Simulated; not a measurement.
# Ni4S4Tl2, r2SCAN +U: a self-consistent calculation at fixed positions

Program: an electronic-structure code (development build), plane waves with its own PAW datasets. The cell is a slab in vacuum. It was generated, and needn't be a real material.

## Input

Lengths are in Å, energies in eV and positions fractional. Keys for the starting density, mixing and convergence are left out.

```yaml
crystal:
  lattice:
    - [6.847258, 0.0, 0.0]
    - [0.104748, 5.230278, 0.0]
    - [0.0, 0.0, 20.68644628]
  atoms:
    - { symbol: Ni, position: [0.54885, 0.529773, 0.44085285] }
    - { symbol: Ni, position: [0.715288, 0.022211, 0.55761467] }
    - { symbol: Ni, position: [0.552037, 0.022969, 0.43638591] }
    - { symbol: Ni, position: [0.71635, 0.524772, 0.55730296] }
    - { symbol: S, position: [0.28751, 0.260998, 0.41089706] }
    - { symbol: S, position: [0.460773, 0.775571, 0.52138255] }
    - { symbol: S, position: [0.843922, 0.25055, 0.47297759] }
    - { symbol: S, position: [0.983253, 0.80208, 0.58910294] }
    - { symbol: Tl, position: [0.101444, 0.733938, 0.44780264] }
    - { symbol: Tl, position: [0.224092, 0.252627, 0.56667035] }
kpoints:
  mp_grid: { grid: [3, 4, 1], shift: [0.0, 0.0, 0.0] }
magnetization:
  spin_polarized: false
scf:
  occupations: { method: fermi_dirac }
  lower_state_search: "off"
hamiltonian:
  pseudopotentials: { kind: paw }
  xc: r2scan
  hubbard: { projectors: atomic, sites: [{ species: Ni, l: d, u_eff: 3.17 }] }
efield:
  axis: 3
  dipole_correction: true
  amplitude: -0.172
basis:
  ecutwfc: 500
```

## Result

- Free energy: -49915.2707 eV per cell, -4991.5271 eV per atom (its zero depends on the PAW datasets)
- Energy extrapolated to zero smearing: -49915.1273 eV per cell
- Valence electrons: 122
- k-points at the start of the run: 7
- Spin: not polarised

Electrons near each atom are the smooth valence density's integral over a sphere (radii in Å: Ni 1.38, S 1.32, Tl 1.40). The spheres may overlap, only waves up to 11 Å⁻¹ are summed, and the values aren't ionic charges.

| Atom | Electrons |
|---|---|
| Ni 1 | 17.59 |
| Ni 2 | 17.68 |
| Ni 3 | 17.61 |
| Ni 4 | 17.51 |
| S 5 | 5.22 |
| S 6 | 5.46 |
| S 7 | 5.23 |
| S 8 | 5.23 |
| Tl 9 | 11.21 |
| Tl 10 | 11.17 |

Eigenvalues of the Hubbard occupation matrices (for one spin):

- Ni 1 3d: 0.81 0.90 0.91 0.96 0.97
- Ni 2 3d: 0.79 0.87 0.93 0.97 0.98
- Ni 3 3d: 0.79 0.90 0.92 0.96 0.98
- Ni 4 3d: 0.84 0.85 0.93 0.96 0.97

Long-wave Fourier components of the smooth valence density, as its integral over the cell times exp(-iG·r), in electrons:

| h k l | d, Å | Re | Im |
|---|---|---|---|
| 0 0 1 | 20.686 | -112 | 0.09 |
| 0 0 2 | 10.343 | 84.6 | -0.04 |
| 0 0 3 | 6.896 | -47.2 | -0.19 |
| 1 0 0 | 6.846 | -26.6 | 24.4 |
| 1 0 1 | 6.499 | 17.5 | -13.8 |
| 1 0 -1 | 6.499 | 32.4 | -33.0 |
| 1 0 2 | 5.709 | -6.86 | 3.80 |
| 1 0 -2 | 5.709 | -33.5 | 36.9 |
| 0 1 0 | 5.230 | 0.83 | 0.64 |
| 0 0 4 | 5.172 | 8.41 | 0.47 |
| 0 1 1 | 5.071 | 0.79 | -0.09 |
| 0 1 -1 | 5.071 | -1.80 | -1.87 |
| 1 0 3 | 4.858 | -3.95 | 4.22 |
| 1 0 -3 | 4.858 | 29.4 | -34.2 |

This state isn't known to be the ground state.
